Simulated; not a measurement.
# Br2O4Sc2La2Co2As2, a composed functional +U: a self-consistent calculation at fixed positions

Program: an electronic-structure code (development build), plane waves with its own PAW datasets. The cell is a stack of two films. It was generated, and needn't be a real material.

## Input

Lengths are in Å, energies in eV and positions fractional. Keys for the starting density, mixing and convergence are left out.

```yaml
crystal:
  lattice:
    - [4.060164, 0.002365, 0.008198]
    - [0.00537, 9.201074, 0.000398]
    - [0.016375, 0.00035, 8.119277]
  atoms:
    - { symbol: Br, position: [0.173922, 0.645226, 0.201246], spin: 0.0 }
    - { symbol: Br, position: [0.66163, 0.296444, 0.239763], spin: 0.0 }
    - { symbol: O, position: [0.66654, 0.965503, 0.06472], spin: 0.0 }
    - { symbol: O, position: [0.164163, 0.947699, 0.317043], spin: 0.0 }
    - { symbol: Sc, position: [0.154756, 0.912352, 0.056307], spin: 0.0 }
    - { symbol: Sc, position: [0.63194, 0.004947, 0.362146], spin: 0.0 }
    - { symbol: La, position: [0.72514, 0.1214, 0.862424], spin: 0.0 }
    - { symbol: La, position: [0.206885, 0.815016, 0.591765], spin: 0.0 }
    - { symbol: Co, position: [0.710074, 0.453503, 0.610801], spin: 3.0 }
    - { symbol: Co, position: [0.292262, 0.46729, 0.826428], spin: -3.0 }
    - { symbol: As, position: [0.714026, 0.588509, 0.851954], spin: 0.0 }
    - { symbol: As, position: [0.260637, 0.306779, 0.599738], spin: 0.0 }
    - { symbol: O, position: [0.712438, 0.969735, 0.598084], spin: 0.0 }
    - { symbol: O, position: [0.281602, 0.97688, 0.823909], spin: 0.0 }
kpoints:
  mp_grid: { grid: [5, 2, 3], shift: [0.0, 0.0, 0.0] }
magnetization:
  spin_polarized: true
scf:
  occupations: { method: fermi_dirac }
  lower_state_search: "off"
hamiltonian:
  pseudopotentials: { kind: paw }
  xc:
    exchange: { pbe: { weight: 1.0, kappa: 1.146, mu: 0.2632 } }
    correlation: { pbe: 1.0 }
  hubbard:
    projectors: all-electron-ortho-atomic
    sites: [{ species: Co, l: d, u: 5.35, j: 0.79 }]
basis:
  ecutwfc: 420
```

## Result

- Free energy: -44883.6686 eV per cell, -3205.9763 eV per atom (its zero depends on the PAW datasets)
- Energy extrapolated to zero smearing: -44883.6062 eV per cell
- Valence electrons: 146
- k-points at the start of the run: 16
- Spin: collinear
- Total spin moment of the cell: about 0.1 μB

Electrons near each atom are the smooth valence density's integral over a sphere (radii in Å: Br 1.40, O 0.95, Sc 1.40, La 1.40, Co 1.39, As 1.40). The spheres may overlap, only waves up to 11 Å⁻¹ are summed, and the values aren't ionic charges. The spin moments are the program's own, from other spheres that don't overlap.

| Atom | Electrons | Spin moment, μB |
|---|---|---|
| Br 1 | 6.06 | 0.00 |
| Br 2 | 6.04 | 0.00 |
| O 3 | 5.77 | 0.00 |
| O 4 | 5.73 | 0.00 |
| Sc 5 | 9.90 | 0.00 |
| Sc 6 | 9.83 | 0.00 |
| La 7 | 8.33 | 0.00 |
| La 8 | 8.17 | -0.01 |
| Co 9 | 16.51 | 1.84 |
| Co 10 | 16.77 | -1.70 |
| As 11 | 14.38 | 0.01 |
| As 12 | 14.15 | 0.01 |
| O 13 | 5.70 | 0.00 |
| O 14 | 5.73 | 0.00 |

Long-wave Fourier components of the smooth valence density, as its integral over the cell times exp(-iG·r), in electrons:

| h k l | d, Å | Re | Im |
|---|---|---|---|
| 0 1 0 | 9.201 | -2.40 | -2.78 |
| 0 0 1 | 8.119 | -3.67 | 34.2 |
| 0 1 1 | 6.088 | 12.3 | -20.1 |
| 0 1 -1 | 6.088 | -5.14 | 44.5 |
| 0 2 0 | 4.601 | 43.6 | 23.1 |
| 1 0 0 | 4.060 | -13.5 | -0.94 |
| 0 0 2 | 4.060 | -8.89 | -3.06 |
| 0 2 1 | 4.003 | 7.31 | -2.61 |
| 0 2 -1 | 4.003 | 11.7 | -33.3 |
| 1 1 0 | 3.716 | 7.91 | 6.86 |
| 0 1 2 | 3.714 | 7.55 | 4.66 |
| 0 1 -2 | 3.714 | 18.1 | -0.23 |
| 1 -1 0 | 3.713 | 2.41 | -10.6 |
| 1 0 1 | 3.637 | 3.83 | -11.1 |

This state isn't known to be the ground state.
